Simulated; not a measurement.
# Tl2CdSnCs4, a composed functional: a self-consistent calculation at fixed positions

Program: an electronic-structure code (development build), plane waves with its own PAW datasets. The cell is a known structure type with other elements put in, at an estimated volume. It was generated, and needn't be a real material.

## Input

Lengths are in Å, energies in eV and positions fractional. Keys for the starting density, mixing and convergence are left out.

```yaml
crystal:
  lattice:
    - [-4.545173, 4.545173, 3.893527]
    - [4.545173, -4.545173, 3.893527]
    - [4.545173, 4.545173, -3.893527]
  atoms:
    - { symbol: Tl, position: [0.5, 0.0, 0.5] }
    - { symbol: Tl, position: [0.0, 0.5, 0.5] }
    - { symbol: Cd, position: [0.5, 0.5, 0.0] }
    - { symbol: Sn, position: [0.0, 0.0, 0.0] }
    - { symbol: Cs, position: [0.42166, 0.42166, 0.36418] }
    - { symbol: Cs, position: [0.57834, 0.94252, 0.0] }
    - { symbol: Cs, position: [0.05748, 0.05748, 0.63582] }
    - { symbol: Cs, position: [0.94252, 0.57834, 0.0] }
kpoints:
  mp_grid: { grid: [3, 3, 3], shift: [0.5, 0.5, 0.5] }
magnetization:
  spin_polarized: false
scf:
  occupations: { method: fermi_dirac }
  lower_state_search: "off"
hamiltonian:
  pseudopotentials: { kind: paw }
  xc:
    exchange: { pbe: { weight: 1.0, kappa: 0.54, mu: 0.2315 } }
    correlation: pbesol
basis:
  ecutwfc: 420
```

## Result

- Free energy: -59959.6421 eV per cell, -7494.9553 eV per atom (its zero depends on the PAW datasets)
- Energy extrapolated to zero smearing: -59959.4860 eV per cell
- Valence electrons: 96
- k-points at the start of the run: 6
- Spin: not polarised

Electrons near each atom are the smooth valence density's integral over a sphere (radii in Å: Tl 1.40, Cd 1.40, Sn 1.40, Cs 1.40). The spheres may overlap, only waves up to 11 Å⁻¹ are summed, and the values aren't ionic charges.

| Atom | Electrons |
|---|---|
| Tl 1 | 11.22 |
| Tl 2 | 11.22 |
| Cd 3 | 18.79 |
| Sn 4 | 12.38 |
| Cs 5 | 6.74 |
| Cs 6 | 6.74 |
| Cs 7 | 6.74 |
| Cs 8 | 6.74 |

Long-wave Fourier components of the smooth valence density, as its integral over the cell times exp(-iG·r), in electrons:

| h k l | d, Å | Re | Im |
|---|---|---|---|
| 1 -1 0 | 6.428 | 12.9 | 0.00 |
| 0 0 1 | 6.428 | 12.9 | 0.00 |
| 0 1 0 | 5.914 | -5.08 | 0.00 |
| 0 1 -1 | 5.914 | -5.08 | 0.00 |
| 1 0 0 | 5.914 | -5.08 | 0.00 |
| 1 0 -1 | 5.914 | -5.08 | 0.00 |
| 1 -1 -1 | 4.545 | 32.7 | 0.00 |
| 1 -1 1 | 4.545 | 32.7 | 0.00 |
| 1 1 -1 | 3.893 | 24.9 | 0.00 |
| 0 1 1 | 3.604 | -5.88 | 11.0 |
| 0 1 -2 | 3.604 | -5.88 | 11.0 |
| 1 0 1 | 3.604 | -5.88 | 11.0 |
| 1 0 -2 | 3.604 | -5.88 | 11.0 |
| 1 -2 0 | 3.604 | -5.88 | 11.0 |

This state isn't known to be the ground state.
